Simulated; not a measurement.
# LaBAl2Ru2, a composed functional: a self-consistent calculation at fixed positions

Program: an electronic-structure code (development build), plane waves with its own PAW datasets. The cell is strained, with displaced atoms. It was generated, and needn't be a real material.

## Input

Lengths are in Å, energies in eV and positions fractional. Keys for the starting density, mixing and convergence are left out.

```yaml
crystal:
  lattice:
    - [4.111715, -0.003395, -0.000786]
    - [-0.003395, 4.106464, -0.017415]
    - [-0.001057, -0.023416, 5.539209]
  atoms:
    - { symbol: La, position: [0.999114, 0.989739, 0.502832], spin: 0.0 }
    - { symbol: B, position: [0.995715, 0.988577, 0.00142], spin: 0.0 }
    - { symbol: Al, position: [0.507132, 0.492556, 0.249439], spin: 0.0 }
    - { symbol: Al, position: [0.513309, 0.506352, 0.754524], spin: 0.0 }
    - { symbol: Ru, position: [0.013149, 0.502104, 0.999268], spin: 2.0 }
    - { symbol: Ru, position: [0.505649, 0.992396, 0.999292], spin: 2.0 }
kpoints:
  mp_grid: { grid: [3, 3, 2], shift: [0, 0, 0] }
magnetization:
  spin_polarized: true
scf:
  occupations: { method: fermi_dirac }
hamiltonian:
  pseudopotentials: { kind: paw }
  xc:
    exchange: pbe
    correlation: pbe
    exx: { coeff: 0.204, omega: 0.325 }
basis:
  ecutwfc: 420
```

## Result

The hybrid ran on the mesh above. Its free energy and density were then corrected to a 5×5×3 mesh, by adding the change that a PBE run showed between the two meshes.

- Free energy: -19249.4989 eV per cell, -3208.2498 eV per atom (its zero depends on the PAW datasets)
- Valence electrons: 52
- k-points at the start of the run: 10
- Spin: collinear, with every site's spin moment under 0.01 μB

Electrons near each atom are the smooth valence density's integral over a sphere (radii in Å: La 1.40, B 1.15, Al 1.40, Ru 1.40). The spheres may overlap, only waves up to 11 Å⁻¹ are summed, and the values aren't ionic charges.

| Atom | Electrons |
|---|---|
| La 1 | 8.25 |
| B 2 | 3.33 |
| Al 3 | 2.59 |
| Al 4 | 2.65 |
| Ru 5 | 15.74 |
| Ru 6 | 15.74 |

Long-wave Fourier components of the smooth valence density, as its integral over the cell times exp(-iG·r), in electrons:

| h k l | d, Å | Re | Im |
|---|---|---|---|
| 0 0 1 | 5.539 | 22.0 | 0.25 |
| 1 0 0 | 4.112 | 5.52 | -0.31 |
| 0 1 0 | 4.106 | 5.51 | 1.29 |
| 0 1 -1 | 3.312 | -3.07 | 0.40 |
| 1 0 -1 | 3.302 | -3.13 | -0.55 |
| 1 0 1 | 3.301 | -3.18 | -0.41 |
| 0 1 1 | 3.285 | -3.18 | 0.53 |
| 1 -1 0 | 2.908 | -12.8 | 1.10 |
| 1 1 0 | 2.903 | -12.8 | 1.13 |
| 0 0 2 | 2.769 | 21.6 | 0.04 |
| 1 -1 1 | 2.581 | -18.4 | 1.36 |
| 1 1 -1 | 2.578 | -18.4 | 0.65 |
| 1 -1 -1 | 2.569 | -18.2 | 1.41 |
| 1 1 1 | 2.565 | -18.2 | 0.58 |

This state isn't known to be the ground state.
